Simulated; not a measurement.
# Ca7Mg2Tl3, RPBE with spin-orbit coupling: a self-consistent calculation at fixed positions

Program: an electronic-structure code (development build), plane waves with its own PAW datasets. The cell is a known structure type with other elements put in, then strained and with its atoms displaced. It was generated, and needn't be a real material.

## Input

Lengths are in Å, energies in eV and positions fractional. Keys for the starting density, mixing and convergence are left out.

```yaml
crystal:
  lattice:
    - [4.951217, -0.099826, 0.007766]
    - [2.727825, -12.635464, 0.143337]
    - [-0.007734, 0.05497, -4.975774]
  atoms:
    - { symbol: Ca, position: [0.007091, 0.998901, 0.001939] }
    - { symbol: Mg, position: [0.111052, 0.795526, 0.008746] }
    - { symbol: Mg, position: [0.890168, 0.206144, 0.990157] }
    - { symbol: Ca, position: [0.404514, 0.199656, 0.995138] }
    - { symbol: Ca, position: [0.591248, 0.803951, 0.010303] }
    - { symbol: Ca, position: [0.202301, 0.606053, 0.999761] }
    - { symbol: Ca, position: [0.810552, 0.398095, 0.99812] }
    - { symbol: Tl, position: [0.295383, 0.413007, 0.507668] }
    - { symbol: Tl, position: [0.71256, 0.582572, 0.501574] }
    - { symbol: Tl, position: [0.487672, 0.998576, 0.497926] }
    - { symbol: Ca, position: [0.087847, 0.806495, 0.496794] }
    - { symbol: Ca, position: [0.904146, 0.194823, 0.496751] }
kpoints:
  mp_grid: { grid: [4, 2, 4], shift: [0.5, 0.0, 0.0] }
magnetization:
  noncollinear: true
  spin_orbit: true
scf:
  occupations: { method: fermi_dirac, width: 0.0672 }
hamiltonian:
  pseudopotentials: { kind: paw_fr }
  xc: rpbe
basis:
  ecutwfc: 420
```

## Result

- Free energy: -51075.3686 eV per cell, -4256.2807 eV per atom (its zero depends on the PAW datasets)
- Energy extrapolated to zero smearing: -51075.2773 eV per cell
- Valence electrons: 129
- k-points at the start of the run: 16
- Spin: spinor wavefunctions, with every site's spin moment under 0.01 μB

Electrons near each atom are the smooth valence density's integral over a sphere (radii in Å: Ca 1.40, Mg 1.40, Tl 1.40). The spheres may overlap, only waves up to 11 Å⁻¹ are summed, and the values aren't ionic charges.

| Atom | Electrons |
|---|---|
| Ca 1 | 8.64 |
| Mg 2 | 9.72 |
| Mg 3 | 9.68 |
| Ca 4 | 8.69 |
| Ca 5 | 8.70 |
| Ca 6 | 8.55 |
| Ca 7 | 8.54 |
| Tl 8 | 11.32 |
| Tl 9 | 11.32 |
| Tl 10 | 11.36 |
| Ca 11 | 8.69 |
| Ca 12 | 8.68 |

Long-wave Fourier components of the smooth valence density, as its integral over the cell times exp(-iG·r), in electrons:

| h k l | d, Å | Re | Im |
|---|---|---|---|
| 0 1 0 | 12.576 | 3.51 | -0.05 |
| 0 2 0 | 6.288 | -6.92 | 1.08 |
| 0 0 1 | 4.975 | 9.83 | -0.06 |
| 1 1 0 | 4.893 | 11.2 | -1.26 |
| 1 0 0 | 4.819 | 10.7 | -1.09 |
| 0 1 -1 | 4.661 | 5.16 | 1.26 |
| 0 1 1 | 4.591 | 8.89 | -0.69 |
| 1 2 0 | 4.338 | -4.97 | -0.33 |
| 0 3 0 | 4.192 | -14.0 | 0.95 |
| 1 -1 0 | 4.188 | -6.89 | -1.20 |
| 0 2 -1 | 3.944 | -21.6 | -0.50 |
| 0 2 1 | 3.860 | -20.3 | 0.31 |
| 1 3 0 | 3.600 | -20.7 | -2.40 |
| 1 1 -1 | 3.500 | 15.2 | -0.05 |

This state isn't known to be the ground state.
